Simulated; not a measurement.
# K2Tm2S4, PBE: a self-consistent calculation at fixed positions

Program: an electronic-structure code (development build), plane waves with its own PAW datasets. The cell is a known structure type with other elements put in, at an estimated volume. It was generated, and needn't be a real material.

## Input

Lengths are in Å, energies in eV and positions fractional. Keys for the starting density, mixing and convergence are left out.

```yaml
crystal:
  lattice:
    - [2.01224946, 1.16177321, 7.31940551]
    - [-2.01225047, 3.48532063, 0.0]
    - [6.03675041, -1.16177321, -7.31940551]
  atoms:
    - { symbol: K, position: [0.0, 0.0, 0.0] }
    - { symbol: K, position: [0.5, 0.0, 0.5] }
    - { symbol: Tm, position: [0.0, 0.5, 0.5], spin: 2.0 }
    - { symbol: Tm, position: [0.5, 0.5, 0.0], spin: 2.0 }
    - { symbol: S, position: [0.4686, 0.7657, 0.7657] }
    - { symbol: S, position: [0.9686, 0.7657, 0.2657] }
    - { symbol: S, position: [0.0314, 0.2343, 0.7343] }
    - { symbol: S, position: [0.5314, 0.2343, 0.2343] }
kpoints:
  mp_grid: { grid: [3, 5, 3], shift: [0.0, 0.0, 0.0] }
magnetization:
  spin_polarized: true
scf:
  occupations: { method: fermi_dirac }
hamiltonian:
  pseudopotentials: { kind: paw }
  xc: pbe
basis:
  ecutwfc: 420
```

## Result

- Free energy: -32520.7177 eV per cell, -4065.0897 eV per atom (its zero depends on the PAW datasets)
- Energy extrapolated to zero smearing: -32520.5276 eV per cell
- Valence electrons: 88
- k-points at the start of the run: 23 (the crystal's symmetry wasn't imposed)
- Spin: collinear
- Total spin moment of the cell: about 3.8 μB

Electrons near each atom are the smooth valence density's integral over a sphere (radii in Å: K 1.40, Tm 1.40, S 1.32). The spheres may overlap, only waves up to 11 Å⁻¹ are summed, and the values aren't ionic charges. The spin moments are the program's own, from other spheres that don't overlap.

| Atom | Electrons | Spin moment, μB |
|---|---|---|
| K 1 | 7.87 | 0.00 |
| K 2 | 7.87 | 0.00 |
| Tm 3 | 20.74 | 1.68 |
| Tm 4 | 20.74 | 1.68 |
| S 5 | 5.36 | 0.09 |
| S 6 | 5.36 | 0.09 |
| S 7 | 5.36 | 0.09 |
| S 8 | 5.36 | 0.09 |

Long-wave Fourier components of the smooth valence density, as its integral over the cell times exp(-iG·r), in electrons:

| h k l | d, Å | Re | Im |
|---|---|---|---|
| 1 0 -1 | 7.319 | -32.7 | 0.00 |
| 2 0 -2 | 3.660 | 34.5 | 0.00 |
| 0 1 0 | 3.442 | -20.9 | 0.00 |
| 0 1 -2 | 3.442 | -20.9 | 0.00 |
| 1 0 1 | 3.442 | -20.9 | 0.00 |
| 1 1 -1 | 3.322 | 31.7 | 0.00 |
| 1 -1 1 | 3.322 | 31.7 | 0.00 |
| 0 0 2 | 3.322 | 31.7 | 0.00 |
| 1 -1 -1 | 2.942 | 50.5 | 0.00 |
| 1 1 -3 | 2.942 | 50.5 | 0.00 |
| 2 0 0 | 2.942 | 50.5 | 0.00 |
| 2 1 -2 | 2.730 | -16.1 | 0.00 |
| 2 -1 0 | 2.730 | -16.1 | 0.00 |
| 1 0 -3 | 2.730 | -16.1 | 0.00 |

This state isn't known to be the ground state. An open f shell has many self-consistent states, and a run often ends in a higher one.
